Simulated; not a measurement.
# BaSm2FeO5, r2SCAN +U: a self-consistent calculation at fixed positions

Program: an electronic-structure code (development build), plane waves with its own PAW datasets. The cell is a known structure type with other elements put in, at an estimated volume. It was generated, and needn't be a real material.

## Input

Lengths are in Å, energies in eV and positions fractional. Keys for the starting density, mixing and convergence are left out.

```yaml
crystal:
  lattice:
    - [0.0, 5.941811, 0.0]
    - [3.849484, 0.0, 0.0]
    - [1.924742, 2.970906, -5.845731]
  atoms:
    - { symbol: Ba, position: [0.0, 0.0, 0.0] }
    - { symbol: Sm, position: [0.7025, 0.2025, 0.595], spin: 5.0 }
    - { symbol: Sm, position: [0.2975, 0.7975, 0.405], spin: -5.0 }
    - { symbol: Fe, position: [0.5, 0.5, 0.0], spin: 4.0 }
    - { symbol: O, position: [0.115, 0.354, 0.292] }
    - { symbol: O, position: [0.593, 0.354, 0.292] }
    - { symbol: O, position: [0.885, 0.646, 0.708] }
    - { symbol: O, position: [0.407, 0.646, 0.708] }
    - { symbol: O, position: [0.5, 0.0, 0.0] }
kpoints:
  mp_grid: { grid: [4, 5, 3], shift: [0.5, 0.0, 0.0] }
magnetization:
  spin_polarized: true
scf:
  occupations: { method: fermi_dirac }
hamiltonian:
  pseudopotentials: { kind: paw }
  xc: r2scan
  hubbard:
    projectors: all-electron-ortho-atomic
    sites:
      - { species: Fe, l: d, u_eff: 6.65 }
      - { species: Sm, l: f, u_eff: 2.74 }
    double_counting: amf
basis:
  ecutwfc: 500
```

## Result

- Free energy: -29831.3899 eV per cell, -3314.5989 eV per atom (its zero depends on the PAW datasets)
- Energy extrapolated to zero smearing: -29831.3899 eV per cell
- Valence electrons: 88
- k-points at the start of the run: 30
- Spin: collinear
- Total spin moment of the cell: about 0.0 μB

Electrons near each atom are the smooth valence density's integral over a sphere (radii in Å: Ba 1.40, Sm 1.40, Fe 1.40, O 0.95). The spheres may overlap, only waves up to 11 Å⁻¹ are summed, and the values aren't ionic charges. The spin moments are the program's own, from other spheres that don't overlap.

| Atom | Electrons | Spin moment, μB |
|---|---|---|
| Ba 1 | 7.33 | 0.00 |
| Sm 2 | 13.67 | 2.91 |
| Sm 3 | 13.67 | -2.91 |
| Fe 4 | 15.80 | 0.00 |
| O 5 | 5.69 | 0.00 |
| O 6 | 5.69 | 0.00 |
| O 7 | 5.69 | 0.00 |
| O 8 | 5.69 | 0.00 |
| O 9 | 5.84 | 0.00 |

Long-wave Fourier components of the smooth valence density, as its integral over the cell times exp(-iG·r), in electrons:

| h k l | d, Å | Re | Im |
|---|---|---|---|
| 0 0 1 | 5.846 | -0.37 | 0.00 |
| 1 0 0 | 5.297 | -21.3 | 0.00 |
| 1 0 1 | 5.297 | -21.3 | 0.00 |
| 0 1 0 | 3.656 | -9.12 | -0.01 |
| 0 1 1 | 3.656 | -9.13 | -0.01 |
| 1 0 -1 | 3.259 | 3.10 | 0.00 |
| 1 0 2 | 3.259 | 3.10 | 0.00 |
| 1 1 1 | 3.231 | -6.45 | -0.02 |
| 1 -1 0 | 3.231 | -6.45 | 0.02 |
| 2 0 1 | 2.971 | 18.1 | 0.00 |
| 0 0 2 | 2.923 | 9.55 | 0.00 |
| 1 1 0 | 2.828 | 22.8 | 0.04 |
| 1 1 2 | 2.828 | 22.8 | 0.04 |
| 1 -1 1 | 2.828 | 22.8 | -0.04 |

This state isn't known to be the ground state. An open f shell has many self-consistent states, and a run often ends in a higher one.
